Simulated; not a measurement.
# Ni4Ir3Hf, PBE: a self-consistent calculation at fixed positions

Program: an electronic-structure code (development build), plane waves with its own PAW datasets. The cell is a stack of two films. It was generated, and needn't be a real material.

## Input

Lengths are in Å, energies in eV and positions fractional. Keys for the starting density, mixing and convergence are left out.

```yaml
crystal:
  lattice:
    - [3.990881, -0.015581, -0.015561]
    - [-0.012706, 3.204648, 0.010784]
    - [-0.034982, 0.029729, 8.905918]
  atoms:
    - { symbol: Ni, position: [0.543047, 0.521865, 0.061935] }
    - { symbol: Ni, position: [0.548002, 0.022473, 0.258519] }
    - { symbol: Ni, position: [0.032892, 0.016576, 0.122802] }
    - { symbol: Ni, position: [0.038685, 0.522865, 0.323817] }
    - { symbol: Ir, position: [0.666551, 0.672226, 0.56058] }
    - { symbol: Ir, position: [0.675161, 0.174434, 0.821129] }
    - { symbol: Ir, position: [0.180634, 0.178795, 0.55796] }
    - { symbol: Hf, position: [0.174976, 0.671402, 0.826345] }
kpoints:
  mp_grid: { grid: [5, 6, 2], shift: [0.5, 0.5, 0.5] }
magnetization:
  spin_polarized: false
scf:
  occupations: { method: fermi_dirac }
  lower_state_search: "off"
hamiltonian:
  pseudopotentials: { kind: paw }
  xc: pbe
basis:
  ecutwfc: 420
```

## Result

- Free energy: -74884.4249 eV per cell, -9360.5531 eV per atom (its zero depends on the PAW datasets)
- Energy extrapolated to zero smearing: -74884.1940 eV per cell
- Valence electrons: 149
- k-points at the start of the run: 30
- Spin: not polarised

Electrons near each atom are the smooth valence density's integral over a sphere (radii in Å: Ni 1.38, Ir 1.40, Hf 1.40). The spheres may overlap, only waves up to 11 Å⁻¹ are summed, and the values aren't ionic charges.

| Atom | Electrons |
|---|---|
| Ni 1 | 17.76 |
| Ni 2 | 17.66 |
| Ni 3 | 17.70 |
| Ni 4 | 17.70 |
| Ir 5 | 16.11 |
| Ir 6 | 16.34 |
| Ir 7 | 16.20 |
| Hf 8 | 24.42 |

Long-wave Fourier components of the smooth valence density, as its integral over the cell times exp(-iG·r), in electrons:

| h k l | d, Å | Re | Im |
|---|---|---|---|
| 0 0 1 | 8.906 | 8.43 | -3.81 |
| 0 0 2 | 4.453 | -14.5 | -2.65 |
| 1 0 0 | 3.991 | 3.07 | -5.72 |
| 1 0 -1 | 3.652 | -12.5 | 0.65 |
| 1 0 1 | 3.631 | 0.69 | -0.91 |
| 0 1 0 | 3.204 | -4.10 | 6.82 |
| 0 1 1 | 3.022 | -5.09 | -5.77 |
| 0 1 -1 | 3.009 | 7.12 | 12.6 |
| 1 0 -2 | 2.983 | -13.8 | -5.31 |
| 0 0 3 | 2.969 | -23.7 | 6.50 |
| 1 0 2 | 2.960 | 1.41 | 11.9 |
| 0 1 2 | 2.609 | -18.5 | -16.8 |
| 0 1 -2 | 2.593 | -5.11 | 13.5 |
| 1 -1 0 | 2.508 | -7.04 | 0.90 |

This state isn't known to be the ground state.
